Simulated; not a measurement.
# Li6Hg2, r2SCAN: a self-consistent calculation at fixed positions

Program: an electronic-structure code (development build), plane waves with its own PAW datasets. The cell is strained, with displaced atoms. It was generated, and needn't be a real material.

## Input

Lengths are in Å, energies in eV and positions fractional. Keys for the starting density, mixing and convergence are left out.

```yaml
crystal:
  lattice:
    - [-3.21131, 0.027239, 3.280763]
    - [3.268494, 0.017311, 3.337947]
    - [-0.009928, 6.592039, 0.044551]
  atoms:
    - { symbol: Li, position: [0.002374, 0.490109, 0.248136] }
    - { symbol: Li, position: [0.5033, 0.999406, 0.751395] }
    - { symbol: Li, position: [0.999498, 0.496621, 0.747994] }
    - { symbol: Li, position: [0.501528, 0.00598, 0.247134] }
    - { symbol: Hg, position: [0.003464, 0.010325, 0.997203] }
    - { symbol: Hg, position: [0.495172, 0.507186, 0.500024] }
    - { symbol: Li, position: [0.005742, 0.985785, 0.494974] }
    - { symbol: Li, position: [0.497215, 0.503434, 0.993302] }
kpoints:
  mp_grid: { grid: [4, 4, 3], shift: [0.0, 0.0, 0.0] }
magnetization:
  spin_polarized: false
scf:
  occupations: { method: tetrahedron }
  lower_state_search: "off"
hamiltonian:
  pseudopotentials: { kind: paw }
  xc: r2scan
basis:
  ecutwfc: 500
```

## Result

- Free energy: -28888.7330 eV per cell, -3611.0916 eV per atom (its zero depends on the PAW datasets)
- Valence electrons: 58
- k-points at the start of the run: 26
- Spin: not polarised

Electrons near each atom are the smooth valence density's integral over a sphere (radii in Å: Li 1.40, Hg 1.40). The spheres may overlap, only waves up to 11 Å⁻¹ are summed, and the values aren't ionic charges.

| Atom | Electrons |
|---|---|
| Li 1 | 2.66 |
| Li 2 | 2.67 |
| Li 3 | 2.67 |
| Li 4 | 2.66 |
| Hg 5 | 18.62 |
| Hg 6 | 18.61 |
| Li 7 | 2.53 |
| Li 8 | 2.53 |

Long-wave Fourier components of the smooth valence density, as the integral over the cell of the density times exp(-iG·r), in electrons:

| h k l | d, Å | Re | Im |
|---|---|---|---|
| 0 0 1 | 6.592 | 0.07 | 0.35 |
| 0 1 0 | 4.671 | -0.02 | -0.34 |
| 1 0 0 | 4.590 | 0.00 | -0.93 |
| 0 1 1 | 3.824 | 25.3 | -1.68 |
| 0 1 -1 | 3.798 | 25.5 | -1.88 |
| 1 0 1 | 3.787 | 25.2 | 0.27 |
| 1 0 -1 | 3.746 | 25.2 | 0.06 |
| 1 1 0 | 3.309 | 23.0 | -1.29 |
| 0 0 2 | 3.296 | 22.9 | 0.62 |
| 1 -1 0 | 3.240 | 22.6 | 1.59 |
| 1 1 1 | 2.973 | -0.06 | -0.76 |
| 1 1 -1 | 2.941 | -0.13 | -1.22 |
| 1 -1 1 | 2.911 | -0.02 | 0.13 |
| 1 -1 -1 | 2.904 | -0.01 | -0.33 |

This state isn't known to be the ground state.
